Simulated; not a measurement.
# P2, r2SCAN: a self-consistent calculation at fixed positions

Program: an electronic-structure code (development build), plane waves with its own PAW datasets. The system is an isolated atom, molecule or cluster in a periodic box.

## Input

Lengths are in Å, energies in eV and positions fractional. Keys for the starting density, mixing and convergence are left out.

```yaml
crystal:
  lattice:
    - [13.411188, 0.0, 0.0]
    - [0.0, 11.253949, 0.0]
    - [0.0, 0.0, 13.298451]
  atoms:
    - { symbol: P, position: [0.982657, 0.648602, 0.902756] }
    - { symbol: P, position: [0.114295, 0.752895, 0.060818] }
kpoints:
  mp_grid: { grid: [1, 1, 1], shift: [0.0, 0.0, 0.0] }
magnetization:
  spin_polarized: false
scf:
  occupations: { method: fermi_dirac, width: 0.0194 }
  lower_state_search: "off"
hamiltonian:
  pseudopotentials: { kind: paw }
  xc: r2scan
basis:
  ecutwfc: 500
```

## Result

- Free energy: -1510.7621 eV per cell, -755.3811 eV per atom (its zero depends on the PAW datasets)
- Energy extrapolated to zero smearing: -1510.7621 eV per cell
- Valence electrons: 10
- k-points at the start of the run: 1
- Spin: not polarised

Electrons near each atom are the smooth valence density's integral over a sphere (radii in Å: P 1.39). The spheres may overlap, only waves up to 11 Å⁻¹ are summed, and the values aren't ionic charges.

| Atom | Electrons |
|---|---|
| P 1 | 3.65 |
| P 2 | 3.65 |

Long-wave Fourier components of the smooth valence density, as its integral over the cell times exp(-iG·r), in electrons:

| h k l | d, Å | Re | Im |
|---|---|---|---|
| 1 0 0 | 13.411 | 8.27 | -2.60 |
| 0 0 1 | 13.299 | 8.27 | 0.95 |
| 0 1 0 | 11.254 | -2.66 | 8.32 |
| 1 0 1 | 9.443 | 5.48 | -1.06 |
| 1 0 -1 | 9.443 | 8.09 | -3.60 |
| 1 1 0 | 8.621 | -0.03 | 6.49 |
| 1 -1 0 | 8.621 | -4.98 | -7.07 |
| 0 1 1 | 8.591 | -2.46 | 5.46 |
| 0 1 -1 | 8.591 | -1.66 | 8.39 |
| 1 1 1 | 7.234 | -0.34 | 2.85 |
| 1 1 -1 | 7.234 | 0.87 | 7.90 |
| 1 -1 1 | 7.234 | -3.30 | -6.04 |
| 1 -1 -1 | 7.234 | -5.01 | -5.62 |
| 2 0 0 | 6.706 | 4.47 | -3.12 |

This state isn't known to be the ground state.
